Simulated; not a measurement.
# Y2Mn2I4, r2SCAN: a self-consistent calculation at fixed positions

Program: an electronic-structure code (development build), plane waves with its own PAW datasets. The cell is a known structure type with other elements put in, at an estimated volume. It was generated, and needn't be a real material.

## Input

Lengths are in Å, energies in eV and positions fractional. Keys for the starting density, mixing and convergence are left out.

```yaml
crystal:
  lattice:
    - [4.488231, 0.0, 0.0]
    - [-2.244116, 3.886925, 0.0]
    - [0.0, 0.0, 15.875377]
  atoms:
    - { symbol: "Y", position: [0.0, 0.0, 0.0] }
    - { symbol: "Y", position: [0.0, 0.0, 0.5] }
    - { symbol: Mn, position: [0.3333, 0.6667, 0.25] }
    - { symbol: Mn, position: [0.6666, 0.3333, 0.75] }
    - { symbol: I, position: [0.3333, 0.6667, 0.0834] }
    - { symbol: I, position: [0.6666, 0.3333, 0.5834] }
    - { symbol: I, position: [0.3333, 0.6667, 0.4166] }
    - { symbol: I, position: [0.6667, 0.3334, 0.9166] }
kpoints:
  mp_grid: { grid: [5, 5, 2], shift: [0.0, 0.0, 0.5] }
magnetization:
  spin_polarized: false
scf:
  occupations: { method: methfessel_paxton, width: 0.0662 }
  lower_state_search: "off"
hamiltonian:
  pseudopotentials: { kind: paw }
  xc: r2scan
basis:
  ecutwfc: 500
```

## Result

- Free energy: -45632.3878 eV per cell, -5704.0485 eV per atom (its zero depends on the PAW datasets)
- Energy extrapolated to zero smearing: -45632.3881 eV per cell
- Valence electrons: 120
- k-points at the start of the run: 25
- Spin: not polarised

Electrons near each atom are the smooth valence density's integral over a sphere (radii in Å: Y 1.40, Mn 1.40, I 1.40). The spheres may overlap, only waves up to 11 Å⁻¹ are summed, and the values aren't ionic charges.

| Atom | Electrons |
|---|---|
| Y 1 | 9.05 |
| Y 2 | 9.05 |
| Mn 3 | 14.01 |
| Mn 4 | 14.01 |
| I 5 | 15.28 |
| I 6 | 15.28 |
| I 7 | 15.28 |
| I 8 | 15.28 |

Long-wave Fourier components of the smooth valence density, as its integral over the cell times exp(-iG·r), in electrons:

| h k l | d, Å | Re | Im |
|---|---|---|---|
| 0 0 2 | 7.938 | 21.8 | 0.00 |
| 0 0 4 | 3.969 | 13.0 | 0.00 |
| 0 1 0 | 3.887 | -22.7 | 0.02 |
| 1 -1 0 | 3.887 | -22.7 | -0.01 |
| 1 0 0 | 3.887 | -22.7 | 0.00 |
| 0 1 1 | 3.775 | 41.0 | 0.00 |
| 0 1 -1 | 3.775 | -41.0 | 0.00 |
| 1 -1 1 | 3.775 | 41.0 | 0.01 |
| 1 -1 -1 | 3.775 | -41.0 | -0.01 |
| 1 0 1 | 3.775 | -41.0 | -0.01 |
| 1 0 -1 | 3.775 | 41.0 | 0.01 |
| 0 1 2 | 3.491 | 12.1 | -0.02 |
| 0 1 -2 | 3.491 | 12.1 | -0.01 |
| 1 -1 2 | 3.491 | 12.1 | 0.00 |

This state isn't known to be the ground state.
